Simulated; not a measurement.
# Ca6As4Mg, r2SCAN: a self-consistent calculation at fixed positions

Program: an electronic-structure code (development build), plane waves with its own PAW datasets. The cell is a known structure type with other elements put in, at an estimated volume. It was generated, and needn't be a real material.

## Input

Lengths are in Å, energies in eV and positions fractional. Keys for the starting density, mixing and convergence are left out.

```yaml
crystal:
  lattice:
    - [4.127169, 7.148464, 0.0]
    - [-4.127169, 7.148464, 0.0]
    - [0.0, 0.0, 4.132454]
  atoms:
    - { symbol: Ca, position: [0.1925, 0.615, 0.5] }
    - { symbol: Ca, position: [0.615, 0.1925, 0.5] }
    - { symbol: Ca, position: [0.1925, 0.1925, 0.5] }
    - { symbol: Ca, position: [0.5344, 0.9312, 0.0] }
    - { symbol: Ca, position: [0.9312, 0.5344, 0.0] }
    - { symbol: Ca, position: [0.5344, 0.5344, 0.0] }
    - { symbol: As, position: [0.3333, 0.3334, 0.0] }
    - { symbol: Mg, position: [0.0, 0.0, 0.0] }
    - { symbol: As, position: [0.814, 0.372, 0.5] }
    - { symbol: As, position: [0.372, 0.814, 0.5] }
    - { symbol: As, position: [0.814, 0.814, 0.5] }
kpoints:
  mp_grid: { grid: [3, 3, 4], shift: [0.0, 0.0, 0.0] }
magnetization:
  spin_polarized: false
scf:
  occupations: { method: fermi_dirac }
  lower_state_search: "off"
hamiltonian:
  pseudopotentials: { kind: paw }
  xc: r2scan
basis:
  ecutwfc: 500
```

## Result

- Free energy: -32322.8225 eV per cell, -2938.4384 eV per atom (its zero depends on the PAW datasets)
- Energy extrapolated to zero smearing: -32322.7317 eV per cell
- Valence electrons: 130
- k-points at the start of the run: 12
- Spin: not polarised

Electrons near each atom are the smooth valence density's integral over a sphere (radii in Å: Ca 1.40, As 1.40, Mg 1.40). The spheres may overlap, only waves up to 11 Å⁻¹ are summed, and the values aren't ionic charges.

| Atom | Electrons |
|---|---|
| Ca 1 | 8.68 |
| Ca 2 | 8.68 |
| Ca 3 | 8.68 |
| Ca 4 | 8.63 |
| Ca 5 | 8.63 |
| Ca 6 | 8.63 |
| As 7 | 14.44 |
| Mg 8 | 8.69 |
| As 9 | 14.31 |
| As 10 | 14.31 |
| As 11 | 14.31 |

Long-wave Fourier components of the smooth valence density, as its integral over the cell times exp(-iG·r), in electrons:

| h k l | d, Å | Re | Im |
|---|---|---|---|
| 0 1 0 | 7.149 | -6.03 | 0.47 |
| 1 0 0 | 7.149 | -6.03 | 0.47 |
| 1 1 0 | 7.149 | -6.03 | -0.47 |
| 0 0 1 | 4.133 | -16.5 | 0.00 |
| 0 1 1 | 3.578 | -5.54 | -9.30 |
| 0 1 -1 | 3.578 | -5.54 | -9.30 |
| 1 0 1 | 3.578 | -5.53 | -9.31 |
| 1 0 -1 | 3.578 | -5.53 | -9.31 |
| 1 1 1 | 3.578 | -5.53 | 9.31 |
| 1 1 -1 | 3.578 | -5.53 | 9.31 |
| 0 2 0 | 3.574 | -7.23 | 22.3 |
| 2 0 0 | 3.574 | -7.24 | 22.3 |
| 2 2 0 | 3.574 | -7.24 | -22.3 |
| 1 -1 1 | 2.920 | 26.5 | 0.01 |

This state isn't known to be the ground state.
